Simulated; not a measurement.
# GeAg2S4Sr, PBE: a self-consistent calculation at fixed positions

Program: an electronic-structure code (development build), plane waves with its own PAW datasets. The cell is a known structure type with other elements put in, at an estimated volume. It was generated, and needn't be a real material.

## Input

Lengths are in Å, energies in eV and positions fractional. Keys for the starting density, mixing and convergence are left out.

```yaml
crystal:
  lattice:
    - [-3.405992, 3.405992, 3.999097]
    - [3.405992, -3.405992, 3.999097]
    - [3.405992, 3.405992, -3.999097]
  atoms:
    - { symbol: Ge, position: [0.5, 0.5, 0.0] }
    - { symbol: Ag, position: [0.75, 0.25, 0.5] }
    - { symbol: Ag, position: [0.25, 0.75, 0.5] }
    - { symbol: S, position: [0.5323, 0.5323, 0.3766] }
    - { symbol: S, position: [0.4677, 0.8443, 0.0] }
    - { symbol: S, position: [0.1557, 0.1557, 0.6234] }
    - { symbol: S, position: [0.8443, 0.4677, 0.0] }
    - { symbol: Sr, position: [0.0, 0.0, 0.0] }
kpoints:
  mp_grid: { grid: [4, 4, 4], shift: [0.0, 0.0, 0.0] }
magnetization:
  spin_polarized: false
scf:
  occupations: { method: methfessel_paxton, width: 0.0194 }
  lower_state_search: "off"
hamiltonian:
  pseudopotentials: { kind: paw }
  xc: pbe
basis:
  ecutwfc: 420
```

## Result

- Free energy: -26634.4026 eV per cell, -3329.3003 eV per atom (its zero depends on the PAW datasets)
- Energy extrapolated to zero smearing: -26634.4026 eV per cell
- Valence electrons: 86
- k-points at the start of the run: 13
- Spin: not polarised

Electrons near each atom are the smooth valence density's integral over a sphere (radii in Å: Ge 1.40, Ag 1.40, S 1.32, Sr 1.40). The spheres may overlap, only waves up to 11 Å⁻¹ are summed, and the values aren't ionic charges.

| Atom | Electrons |
|---|---|
| Ge 1 | 13.45 |
| Ag 2 | 17.98 |
| Ag 3 | 17.98 |
| S 4 | 5.41 |
| S 5 | 5.41 |
| S 6 | 5.41 |
| S 7 | 5.41 |
| Sr 8 | 7.94 |

Long-wave Fourier components of the smooth valence density, as its integral over the cell times exp(-iG·r), in electrons:

| h k l | d, Å | Re | Im |
|---|---|---|---|
| 0 1 0 | 5.186 | -8.65 | 0.00 |
| 0 1 -1 | 5.186 | -8.65 | 0.00 |
| 1 0 0 | 5.186 | -8.65 | 0.00 |
| 1 0 -1 | 5.186 | -8.65 | 0.00 |
| 1 -1 0 | 4.817 | -10.9 | 0.00 |
| 0 0 1 | 4.817 | -10.9 | 0.00 |
| 1 1 -1 | 3.999 | -18.6 | 0.00 |
| 1 -1 1 | 3.406 | 33.8 | 0.00 |
| 1 -1 -1 | 3.406 | 33.8 | 0.00 |
| 0 2 -1 | 3.077 | 39.5 | 8.75 |
| 1 1 0 | 3.077 | 39.5 | -8.75 |
| 1 1 -2 | 3.077 | 39.5 | -8.75 |
| 2 0 -1 | 3.077 | 39.5 | 8.75 |
| 0 1 1 | 2.847 | -3.52 | 5.28 |

This state isn't known to be the ground state.
